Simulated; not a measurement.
# Ca2C2O6, a composed functional: a self-consistent calculation at fixed positions

Program: an electronic-structure code (development build), plane waves with its own PAW datasets. The cell matches entry 1547353 of the Crystallography Open Database, at 1.033 times its volume per atom.

## Input

Lengths are in Å, energies in eV and positions fractional. Keys for the starting density, mixing and convergence are left out.

```yaml
crystal:
  lattice:
    - [2.51489226, 1.45196961, 5.83315723]
    - [-2.51489226, 1.45196961, 5.83315723]
    - [0.0, -2.90394932, 5.83315723]
  atoms:
    - { symbol: Ca, position: [0.0, 0.0, 0.0] }
    - { symbol: Ca, position: [0.5, 0.5, 0.5] }
    - { symbol: C, position: [0.25, 0.25, 0.25] }
    - { symbol: C, position: [0.75, 0.75, 0.75] }
    - { symbol: O, position: [0.5011, 0.9989, 0.25] }
    - { symbol: O, position: [0.25, 0.5011, 0.9989] }
    - { symbol: O, position: [0.9989, 0.25, 0.5011] }
    - { symbol: O, position: [0.4989, 0.0011, 0.75] }
    - { symbol: O, position: [0.75, 0.4989, 0.0011] }
    - { symbol: O, position: [0.0011, 0.75, 0.4989] }
kpoints:
  mp_grid: { grid: [4, 4, 4], shift: [0.0, 0.0, 0.0] }
magnetization:
  spin_polarized: false
scf:
  occupations: { method: cold, width: 0.0178 }
  lower_state_search: "off"
hamiltonian:
  pseudopotentials: { kind: paw }
  xc: { exchange: slater, correlation: pbe }
basis:
  ecutwfc: 420
```

## Result

- Free energy: -7270.5024 eV per cell, -727.0502 eV per atom (its zero depends on the PAW datasets)
- Energy extrapolated to zero smearing: -7270.5024 eV per cell
- Valence electrons: 64
- k-points at the start of the run: 13
- Spin: not polarised

Electrons near each atom are the smooth valence density's integral over a sphere (radii in Å: Ca 1.40, C 1.06, O 0.95). The spheres may overlap, only waves up to 11 Å⁻¹ are summed, and the values aren't ionic charges.

| Atom | Electrons |
|---|---|
| Ca 1 | 8.47 |
| Ca 2 | 8.47 |
| C 3 | 6.26 |
| C 4 | 6.26 |
| O 5 | 5.95 |
| O 6 | 5.95 |
| O 7 | 5.95 |
| O 8 | 5.95 |
| O 9 | 5.95 |
| O 10 | 5.95 |

Long-wave Fourier components of the smooth valence density, as its integral over the cell times exp(-iG·r), in electrons:

| h k l | d, Å | Re | Im |
|---|---|---|---|
| 1 0 1 | 3.899 | -1.57 | 0.00 |
| 1 1 0 | 3.899 | -1.57 | 0.00 |
| 0 1 1 | 3.899 | -1.57 | 0.00 |
| 1 1 2 | 3.087 | 24.5 | 0.00 |
| 2 1 1 | 3.087 | 24.5 | 0.00 |
| 1 2 1 | 3.087 | 24.5 | 0.00 |
| 2 2 2 | 2.917 | -19.4 | 0.00 |
| 0 1 -1 | 2.515 | 4.73 | 0.00 |
| 1 0 -1 | 2.515 | 4.73 | 0.00 |
| 1 -1 0 | 2.515 | 4.73 | 0.00 |
| 1 0 2 | 2.309 | 14.4 | 0.00 |
| 0 1 2 | 2.309 | -14.4 | 0.00 |
| 1 2 0 | 2.309 | -14.4 | 0.00 |
| 2 1 0 | 2.309 | 14.4 | 0.00 |

This state isn't known to be the ground state.
